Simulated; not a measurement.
# CuO2CaScCl2, PBE +U: a self-consistent calculation at fixed positions

Program: an electronic-structure code (development build), plane waves with its own PAW datasets. The cell is a crystal's, with a point defect. It was generated, and needn't be a real material.

## Input

Lengths are in Å, energies in eV and positions fractional. Keys for the starting density, mixing and convergence are left out.

```yaml
crystal:
  lattice:
    - [0.007348, 3.778736, -0.005347]
    - [3.763834, 0.007348, -0.001965]
    - [1.889968, 1.904953, -8.421108]
  atoms:
    - { symbol: Cu, position: [0.003275, 0.959348, 0.003168] }
    - { symbol: O, position: [0.49942, 0.045241, 0.990157] }
    - { symbol: O, position: [0.969724, 0.516527, 0.01645] }
    - { symbol: Ca, position: [0.4001, 0.381526, 0.187976] }
    - { symbol: Sc, position: [0.586538, 0.599733, 0.821041] }
    - { symbol: Cl, position: [0.186993, 0.146835, 0.670776] }
    - { symbol: Cl, position: [0.817027, 0.815244, 0.353608] }
kpoints:
  mp_grid: { grid: [5, 5, 2], shift: [0.5, 0.0, 0.5] }
magnetization:
  spin_polarized: false
scf:
  occupations: { method: fermi_dirac }
  lower_state_search: "off"
hamiltonian:
  pseudopotentials: { kind: paw }
  xc: pbe
  hubbard:
    projectors: all-electron-ortho-atomic
    sites: [{ species: Cu, l: d, u_eff: 6.84 }]
basis:
  ecutwfc: 420
```

## Result

- Free energy: -13877.4914 eV per cell, -1982.4988 eV per atom (its zero depends on the PAW datasets)
- Energy extrapolated to zero smearing: -13877.4366 eV per cell
- Valence electrons: 66
- k-points at the start of the run: 25
- Spin: not polarised

Electrons near each atom are the smooth valence density's integral over a sphere (radii in Å: Cu 1.40, O 0.95, Ca 1.40, Sc 1.40, Cl 1.28). The spheres may overlap, only waves up to 11 Å⁻¹ are summed, and the values aren't ionic charges.

| Atom | Electrons |
|---|---|
| Cu 1 | 20.13 |
| O 2 | 5.70 |
| O 3 | 5.81 |
| Ca 4 | 8.52 |
| Sc 5 | 9.33 |
| Cl 6 | 6.20 |
| Cl 7 | 6.22 |

Eigenvalues of the Hubbard occupation matrices (for one spin):

- Cu 1 3d: 0.89 0.97 0.99 0.99 0.99

Long-wave Fourier components of the smooth valence density, as its integral over the cell times exp(-iG·r), in electrons:

| h k l | d, Å | Re | Im |
|---|---|---|---|
| 0 0 1 | 8.417 | 30.6 | 0.50 |
| 0 0 2 | 4.209 | 13.0 | 0.78 |
| 1 0 1 | 3.689 | 9.15 | -1.58 |
| 1 0 0 | 3.685 | 7.79 | 0.53 |
| 0 1 1 | 3.674 | 7.06 | 3.03 |
| 0 1 0 | 3.672 | 8.92 | 3.47 |
| 1 0 2 | 3.139 | 9.21 | -1.00 |
| 1 0 -1 | 3.130 | 9.19 | 1.95 |
| 0 1 2 | 3.127 | 7.72 | 3.43 |
| 0 1 -1 | 3.124 | 9.77 | 1.87 |
| 0 0 3 | 2.806 | 17.7 | -2.03 |
| 1 1 1 | 2.672 | 21.8 | 4.80 |
| 1 -1 0 | 2.662 | 21.7 | -7.02 |
| 1 1 2 | 2.549 | 8.00 | 4.57 |

This state isn't known to be the ground state.
